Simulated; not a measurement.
# W2Cl8S2, PBE: a self-consistent calculation at fixed positions

Program: an electronic-structure code (development build), plane waves with its own PAW datasets. The cell is a slab in vacuum. It was generated, and needn't be a real material.

## Input

Lengths are in Å, energies in eV and positions fractional. Keys for the starting density, mixing and convergence are left out.

```yaml
crystal:
  lattice:
    - [9.018564, 0.0, 0.0]
    - [-3.435616, 7.751677, 0.0]
    - [0.0, 0.0, 12.729078]
  atoms:
    - { symbol: W, position: [0.96727, 0.851732, 0.259283] }
    - { symbol: W, position: [0.563658, 0.269155, 0.177583] }
    - { symbol: Cl, position: [0.896687, 0.617302, 0.341667] }
    - { symbol: Cl, position: [0.624411, 0.499074, 0.103494] }
    - { symbol: Cl, position: [0.154396, 0.134084, 0.175406] }
    - { symbol: Cl, position: [0.380149, 0.996201, 0.269673] }
    - { symbol: S, position: [0.704289, 0.775864, 0.248808] }
    - { symbol: S, position: [0.820271, 0.34847, 0.200817] }
    - { symbol: Cl, position: [0.31844, 0.739906, 0.103398] }
    - { symbol: Cl, position: [0.185743, 0.371847, 0.345378] }
    - { symbol: Cl, position: [0.117654, 0.905101, 0.035606] }
    - { symbol: Cl, position: [0.794097, 0.117993, 0.026139] }
kpoints:
  mp_grid: { grid: [3, 3, 1], shift: [0.5, 0.5, 0.0] }
magnetization:
  spin_polarized: false
scf:
  occupations: { method: fermi_dirac }
  lower_state_search: "off"
hamiltonian:
  pseudopotentials: { kind: paw }
  xc: pbe
basis:
  ecutwfc: 420
```

## Result

- Free energy: -31204.4562 eV per cell, -2600.3713 eV per atom (its zero depends on the PAW datasets)
- Energy extrapolated to zero smearing: -31204.2369 eV per cell
- Valence electrons: 96
- k-points at the start of the run: 5
- Spin: not polarised

Electrons near each atom are the smooth valence density's integral over a sphere (radii in Å: W 1.40, Cl 1.28, S 1.32). The spheres may overlap, only waves up to 11 Å⁻¹ are summed, and the values aren't ionic charges.

| Atom | Electrons |
|---|---|
| W 1 | 12.36 |
| W 2 | 12.55 |
| Cl 3 | 6.37 |
| Cl 4 | 6.46 |
| Cl 5 | 6.07 |
| Cl 6 | 6.12 |
| S 7 | 5.23 |
| S 8 | 5.27 |
| Cl 9 | 5.98 |
| Cl 10 | 5.99 |
| Cl 11 | 5.97 |
| Cl 12 | 5.99 |

Long-wave Fourier components of the smooth valence density, as its integral over the cell times exp(-iG·r), in electrons:

| h k l | d, Å | Re | Im |
|---|---|---|---|
| 0 0 1 | 12.729 | 25.6 | -70.9 |
| 1 0 0 | 8.245 | 7.34 | 6.10 |
| 0 1 0 | 7.752 | 8.37 | -0.87 |
| 1 -1 0 | 7.318 | 5.42 | -25.0 |
| 1 0 1 | 6.920 | -1.23 | -0.55 |
| 1 0 -1 | 6.920 | -10.9 | 7.93 |
| 0 1 1 | 6.621 | 7.91 | -8.48 |
| 0 1 -1 | 6.621 | 8.69 | -0.36 |
| 0 0 2 | 6.364 | -27.2 | -19.0 |
| 1 -1 1 | 6.344 | -25.7 | -12.5 |
| 1 -1 -1 | 6.344 | 19.1 | 0.81 |
| 1 0 2 | 5.038 | 1.84 | 9.81 |
| 1 0 -2 | 5.038 | -5.15 | -18.1 |
| 0 1 2 | 4.919 | -10.5 | -3.77 |

This state isn't known to be the ground state.
